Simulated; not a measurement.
# Bi2K2O2, CAM-B3LYP: a self-consistent calculation at fixed positions

Program: an electronic-structure code (development build), plane waves with its own PAW datasets. The cell is a known structure type with other elements put in, at an estimated volume. It was generated, and needn't be a real material.

## Input

Lengths are in Å, energies in eV and positions fractional. Keys for the starting density, mixing and convergence are left out.

```yaml
crystal:
  lattice:
    - [0.0, 3.714336, 0.0]
    - [6.60087, -1.857168, 0.0]
    - [1.831339, 0.0, -6.182497]
  atoms:
    - { symbol: Bi, position: [0.362, 0.724, 0.851] }
    - { symbol: Bi, position: [0.638, 0.276, 0.149] }
    - { symbol: K, position: [0.128, 0.256, 0.654] }
    - { symbol: K, position: [0.872, 0.744, 0.346] }
    - { symbol: O, position: [0.748, 0.496, 0.76] }
    - { symbol: O, position: [0.252, 0.504, 0.24] }
kpoints:
  mp_grid: { grid: [3, 2, 2], shift: [0, 0, 0] }
magnetization:
  spin_polarized: false
scf:
  occupations: { method: fermi_dirac }
hamiltonian:
  pseudopotentials: { kind: paw }
  xc: cam_b3lyp
basis:
  ecutwfc: 420
```

## Result

The hybrid ran on the mesh above. Its free energy and density were then corrected to a 5×3×3 mesh, by adding the change that a BLYP run showed between the two meshes.

- Free energy: -29085.5781 eV per cell, -4847.5964 eV per atom (its zero depends on the PAW datasets)
- Valence electrons: 60
- k-points at the start of the run: 8
- Spin: not polarised

Electrons near each atom are the smooth valence density's integral over a sphere (radii in Å: Bi 1.40, K 1.40, O 0.95). The spheres may overlap, only waves up to 11 Å⁻¹ are summed, and the values aren't ionic charges.

| Atom | Electrons |
|---|---|
| Bi 1 | 12.61 |
| Bi 2 | 12.61 |
| K 3 | 7.89 |
| K 4 | 7.89 |
| O 5 | 5.53 |
| O 6 | 5.53 |

Long-wave Fourier components of the smooth valence density, as its integral over the cell times exp(-iG·r), in electrons:

| h k l | d, Å | Re | Im |
|---|---|---|---|
| 0 1 0 | 6.329 | -16.2 | 0.00 |
| 0 0 1 | 6.183 | 7.03 | 0.00 |
| 0 1 1 | 5.226 | -9.22 | 0.00 |
| 0 1 -1 | 3.903 | 3.31 | 0.00 |
| 1 0 0 | 3.564 | -3.76 | 0.00 |
| 1 -1 0 | 3.564 | -3.76 | 0.00 |
| 0 2 1 | 3.211 | 0.02 | 0.00 |
| 1 0 1 | 3.200 | -3.53 | 0.00 |
| 1 -1 -1 | 3.200 | -3.53 | 0.00 |
| 0 2 0 | 3.164 | -17.0 | 0.00 |
| 0 1 2 | 3.153 | -15.3 | 0.00 |
| 0 0 2 | 3.091 | -17.8 | 0.00 |
| 1 0 -1 | 2.986 | -16.3 | 0.00 |
| 1 -1 1 | 2.986 | -16.3 | 0.00 |

This state isn't known to be the ground state.
